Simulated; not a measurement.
# NS2Cl6Pd, r2SCAN: a self-consistent calculation at fixed positions

Program: an electronic-structure code (development build), plane waves with its own PAW datasets. The cell is a known structure type with other elements put in, at an estimated volume. It was generated, and needn't be a real material.

## Input

Lengths are in Å, energies in eV and positions fractional. Keys for the starting density, mixing and convergence are left out.

```yaml
crystal:
  lattice:
    - [0.0, 0.0, 6.878484]
    - [4.523552, -3.879971, 3.439242]
    - [4.523552, 3.879971, -3.439242]
  atoms:
    - { symbol: "N", position: [0.0, 0.5, 0.5] }
    - { symbol: S, position: [0.1834, 0.3166, 0.6834] }
    - { symbol: S, position: [0.8166, 0.6834, 0.3166] }
    - { symbol: Cl, position: [0.2947, 0.7053, 0.2947] }
    - { symbol: Cl, position: [0.7053, 0.2947, 0.7053] }
    - { symbol: Pd, position: [0.0, 0.0, 0.0] }
    - { symbol: Cl, position: [0.2389, 0.1778, 0.1778] }
    - { symbol: Cl, position: [0.2389, 0.8222, 0.8222] }
    - { symbol: Cl, position: [0.7611, 0.1778, 0.1778] }
    - { symbol: Cl, position: [0.7611, 0.8222, 0.8222] }
kpoints:
  mp_grid: { grid: [4, 3, 3], shift: [0.0, 0.0, 0.0] }
magnetization:
  spin_polarized: false
scf:
  occupations: { method: gaussian, width: 0.0662 }
  lower_state_search: "off"
hamiltonian:
  pseudopotentials: { kind: paw }
  xc: r2scan
basis:
  ecutwfc: 500
```

## Result

- Free energy: -15684.2802 eV per cell, -1568.4280 eV per atom (its zero depends on the PAW datasets)
- Energy extrapolated to zero smearing: -15684.2700 eV per cell
- Valence electrons: 77
- k-points at the start of the run: 14
- Spin: not polarised

Electrons near each atom are the smooth valence density's integral over a sphere (radii in Å: N 1.02, S 1.32, Cl 1.28, Pd 1.40). The spheres may overlap, only waves up to 11 Å⁻¹ are summed, and the values aren't ionic charges.

| Atom | Electrons |
|---|---|
| N 1 | 5.70 |
| S 2 | 6.06 |
| S 3 | 6.06 |
| Cl 4 | 6.14 |
| Cl 5 | 6.14 |
| Pd 6 | 17.60 |
| Cl 7 | 6.17 |
| Cl 8 | 6.17 |
| Cl 9 | 6.17 |
| Cl 10 | 6.17 |

Long-wave Fourier components of the smooth valence density, as its integral over the cell times exp(-iG·r), in electrons:

| h k l | d, Å | Re | Im |
|---|---|---|---|
| 0 0 1 | 5.890 | 14.6 | 0.00 |
| 0 1 0 | 5.890 | 14.6 | 0.00 |
| 1 0 -1 | 5.476 | 14.2 | 0.00 |
| 1 1 0 | 5.476 | 14.2 | 0.00 |
| 1 0 0 | 5.147 | 21.4 | 0.00 |
| 1 1 -1 | 5.147 | 21.4 | 0.00 |
| 0 1 1 | 4.524 | 23.7 | 0.00 |
| 0 1 -1 | 3.880 | 23.1 | 0.00 |
| 2 1 -1 | 3.439 | 13.8 | 0.00 |
| 1 1 1 | 3.398 | 15.4 | 0.00 |
| 1 2 0 | 3.398 | 15.4 | 0.00 |
| 1 -1 -1 | 3.398 | 15.4 | 0.00 |
| 1 0 -2 | 3.398 | 15.4 | 0.00 |
| 1 -1 0 | 3.166 | 6.02 | 0.00 |

This state isn't known to be the ground state.
